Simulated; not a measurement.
# Bi2InLu, r2SCAN: a self-consistent calculation at fixed positions

Program: an electronic-structure code (development build), plane waves with its own PAW datasets. The cell is disordered. It was generated, and needn't be a real material.

## Input

Lengths are in Å, energies in eV and positions fractional. Keys for the starting density, mixing and convergence are left out.

```yaml
crystal:
  lattice:
    - [5.785691, 0.337246, 0.095261]
    - [-0.191295, 5.087495, 0.118189]
    - [-0.867022, 0.353799, 3.939792]
  atoms:
    - { symbol: Bi, position: [0.840706, 0.144325, 0.495549] }
    - { symbol: Bi, position: [0.367747, 0.121688, 0.886782] }
    - { symbol: In, position: [0.660192, 0.625693, 0.023524] }
    - { symbol: Lu, position: [0.203069, 0.645396, 0.367797] }
kpoints:
  mp_grid: { grid: [3, 4, 5], shift: [0.5, 0.5, 0.0] }
magnetization:
  spin_polarized: false
scf:
  occupations: { method: methfessel_paxton, width: 0.104 }
  lower_state_search: "off"
hamiltonian:
  pseudopotentials: { kind: paw }
  xc: r2scan
basis:
  ecutwfc: 500
```

## Result

- Free energy: -45177.7316 eV per cell, -11294.4329 eV per atom (its zero depends on the PAW datasets)
- Energy extrapolated to zero smearing: -45177.7323 eV per cell
- Valence electrons: 68
- k-points at the start of the run: 30
- Spin: not polarised

Electrons near each atom are the smooth valence density's integral over a sphere (radii in Å: Bi 1.40, In 1.40, Lu 1.40). The spheres may overlap, only waves up to 11 Å⁻¹ are summed, and the values aren't ionic charges.

| Atom | Electrons |
|---|---|
| Bi 1 | 12.83 |
| Bi 2 | 12.95 |
| In 3 | 11.51 |
| Lu 4 | 22.73 |

Long-wave Fourier components of the smooth valence density, as its integral over the cell times exp(-iG·r), in electrons:

| h k l | d, Å | Re | Im |
|---|---|---|---|
| 1 0 0 | 5.682 | -1.11 | -10.5 |
| 0 1 0 | 5.052 | -4.74 | 7.01 |
| 0 0 1 | 3.943 | -6.47 | -9.49 |
| 1 1 0 | 3.862 | 9.12 | 7.12 |
| 1 -1 0 | 3.694 | -12.0 | 4.23 |
| 1 0 -1 | 3.586 | -10.7 | 13.9 |
| 0 1 1 | 3.314 | 16.3 | 11.4 |
| 1 -1 -1 | 3.049 | 11.4 | -30.5 |
| 1 0 1 | 2.977 | -22.6 | -0.41 |
| 0 1 -1 | 2.936 | -12.7 | -13.6 |
| 2 0 0 | 2.841 | -20.6 | -1.42 |
| 1 1 -1 | 2.814 | -30.0 | -5.25 |
| 1 1 1 | 2.708 | -11.1 | -27.9 |
| 2 0 -1 | 2.555 | 19.5 | -10.5 |

This state isn't known to be the ground state.
